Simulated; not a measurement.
# SeRb2B6, r2SCAN: a self-consistent calculation at fixed positions

Program: an electronic-structure code (development build), plane waves with its own PAW datasets. The cell is a known structure type with other elements put in, then strained and with its atoms displaced. It was generated, and needn't be a real material.

## Input

Lengths are in Å, energies in eV and positions fractional. Keys for the starting density, mixing and convergence are left out.

```yaml
crystal:
  lattice:
    - [0.127637, 3.94094, 4.034729]
    - [4.009891, 0.088318, 4.074048]
    - [4.110231, 4.080599, -0.012022]
  atoms:
    - { symbol: Se, position: [0.009548, 0.980803, 0.001341] }
    - { symbol: Rb, position: [0.246342, 0.24466, 0.254537] }
    - { symbol: Rb, position: [0.750128, 0.747116, 0.760381] }
    - { symbol: B, position: [0.758661, 0.241956, 0.242599] }
    - { symbol: B, position: [0.241138, 0.767785, 0.239562] }
    - { symbol: B, position: [0.231639, 0.762075, 0.763677] }
    - { symbol: B, position: [0.757458, 0.238345, 0.75954] }
    - { symbol: B, position: [0.238627, 0.248561, 0.763048] }
    - { symbol: B, position: [0.761442, 0.761022, 0.23991] }
kpoints:
  mp_grid: { grid: [4, 4, 4], shift: [0.0, 0.5, 0.5] }
magnetization:
  spin_polarized: false
scf:
  occupations: { method: fermi_dirac }
  lower_state_search: "off"
hamiltonian:
  pseudopotentials: { kind: paw }
  xc: r2scan
basis:
  ecutwfc: 500
```

## Result

- Free energy: -12947.8623 eV per cell, -1438.6514 eV per atom (its zero depends on the PAW datasets)
- Energy extrapolated to zero smearing: -12947.8241 eV per cell
- Valence electrons: 52
- k-points at the start of the run: 32
- Spin: not polarised

Electrons near each atom are the smooth valence density's integral over a sphere (radii in Å: Se 1.40, Rb 1.40, B 1.15). The spheres may overlap, only waves up to 11 Å⁻¹ are summed, and the values aren't ionic charges.

| Atom | Electrons |
|---|---|
| Se 1 | 16.62 |
| Rb 2 | 7.73 |
| Rb 3 | 7.73 |
| B 4 | 2.41 |
| B 5 | 2.58 |
| B 6 | 2.67 |
| B 7 | 2.45 |
| B 8 | 2.39 |
| B 9 | 2.55 |

Long-wave Fourier components of the smooth valence density, as its integral over the cell times exp(-iG·r), in electrons:

| h k l | d, Å | Re | Im |
|---|---|---|---|
| 0 0 1 | 4.725 | 14.3 | -0.14 |
| 1 1 1 | 4.706 | 13.2 | 0.73 |
| 0 1 0 | 4.566 | 13.9 | 1.64 |
| 1 0 0 | 4.507 | 14.0 | -0.79 |
| 1 1 0 | 4.060 | 5.07 | 0.46 |
| 0 1 1 | 3.991 | 4.98 | 1.55 |
| 1 0 1 | 3.962 | 5.04 | -0.47 |
| 1 1 2 | 2.896 | 16.1 | -0.03 |
| 1 2 1 | 2.857 | 15.8 | 2.03 |
| 0 1 -1 | 2.854 | 15.9 | 2.03 |
| 1 0 -1 | 2.836 | 15.9 | -0.23 |
| 2 1 1 | 2.817 | 15.8 | 0.10 |
| 1 -1 0 | 2.734 | 15.2 | -2.00 |
| 1 1 -1 | 2.456 | 9.34 | 0.61 |

This state isn't known to be the ground state.
